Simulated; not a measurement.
# Pb4Te2O10, a composed functional: a self-consistent calculation at fixed positions

Program: an electronic-structure code (development build), plane waves with its own PAW datasets. The cell is strained, with displaced atoms. It was generated, and needn't be a real material. It carries a charge of -1 e.

## Input

Lengths are in Å, energies in eV and positions fractional. Keys for the starting density, mixing and convergence are left out.

```yaml
crystal:
  lattice:
    - [-0.091109, 5.95005, -0.035056]
    - [3.74399, -3.066501, 5.475472]
    - [3.895714, 2.946357, -5.466043]
  atoms:
    - { symbol: Pb, position: [0.362783, 0.701078, 0.026117] }
    - { symbol: Pb, position: [0.670145, 0.831047, 0.474735] }
    - { symbol: Pb, position: [0.625233, 0.315285, 0.01545] }
    - { symbol: Pb, position: [0.342666, 0.176509, 0.500973] }
    - { symbol: Te, position: [0.984941, 0.97862, 0.007071] }
    - { symbol: Te, position: [0.975995, 0.480148, 0.481723] }
    - { symbol: O, position: [0.210194, 0.013752, 0.129766] }
    - { symbol: O, position: [0.365358, 0.484236, 0.384442] }
    - { symbol: O, position: [0.785035, 0.989341, 0.8672] }
    - { symbol: O, position: [0.641716, 0.524874, 0.593234] }
    - { symbol: O, position: [0.730463, 0.80477, 0.119725] }
    - { symbol: O, position: [0.019435, 0.691886, 0.38056] }
    - { symbol: O, position: [0.248441, 0.181163, 0.892143] }
    - { symbol: O, position: [0.938657, 0.295594, 0.647026] }
    - { symbol: O, position: [0.117579, 0.744203, 0.757862] }
    - { symbol: O, position: [0.862393, 0.234499, 0.254583] }
kpoints:
  mp_grid: { grid: [4, 3, 3], shift: [0.0, 0.0, 0.0] }
magnetization:
  spin_polarized: false
scf:
  occupations: { method: fermi_dirac, width: 0.0138 }
  lower_state_search: "off"
hamiltonian:
  pseudopotentials: { kind: paw }
  xc: { exchange: { b88: 0.21, rpbe: 0.79 }, correlation: lda }
total_charge: -1
basis:
  ecutwfc: 420
```

## Result

- Free energy: -67947.5506 eV per cell, -4246.7219 eV per atom (its zero depends on the PAW datasets)
- Energy extrapolated to zero smearing: -67947.5497 eV per cell
- Valence electrons: 149
- k-points at the start of the run: 19
- Spin: not polarised

Electrons near each atom are the smooth valence density's integral over a sphere (radii in Å: Pb 1.40, Te 1.40, O 0.95). The spheres may overlap, only waves up to 11 Å⁻¹ are summed, and the values aren't ionic charges.

| Atom | Electrons |
|---|---|
| Pb 1 | 11.88 |
| Pb 2 | 11.90 |
| Pb 3 | 11.87 |
| Pb 4 | 11.86 |
| Te 5 | 16.13 |
| Te 6 | 14.88 |
| O 7 | 5.90 |
| O 8 | 5.66 |
| O 9 | 5.76 |
| O 10 | 5.74 |
| O 11 | 6.01 |
| O 12 | 5.78 |
| O 13 | 5.81 |
| O 14 | 5.63 |
| O 15 | 5.72 |
| O 16 | 5.85 |

Long-wave Fourier components of the smooth valence density, as the integral over the cell of the density times exp(-iG·r), in electrons:

| h k l | d, Å | Re | Im |
|---|---|---|---|
| 0 0 1 | 6.318 | -0.31 | -7.01 |
| 0 1 0 | 6.193 | 3.69 | 0.53 |
| 0 1 -1 | 5.453 | 25.3 | 1.92 |
| 1 -1 1 | 5.248 | 14.8 | -0.42 |
| 1 0 0 | 5.196 | 12.5 | 4.99 |
| 1 -1 0 | 4.765 | 9.05 | -1.97 |
| 1 0 1 | 4.622 | -2.10 | -0.88 |
| 0 1 1 | 3.818 | 30.2 | 3.87 |
| 1 0 -1 | 3.595 | -3.65 | -5.14 |
| 1 -2 1 | 3.582 | 2.93 | -3.19 |
| 1 -1 2 | 3.565 | 6.97 | -4.53 |
| 1 1 0 | 3.488 | 3.11 | -0.06 |
| 0 1 -2 | 3.310 | 0.27 | 1.57 |
| 0 2 -1 | 3.256 | -5.43 | 1.76 |

This state isn't known to be the ground state.
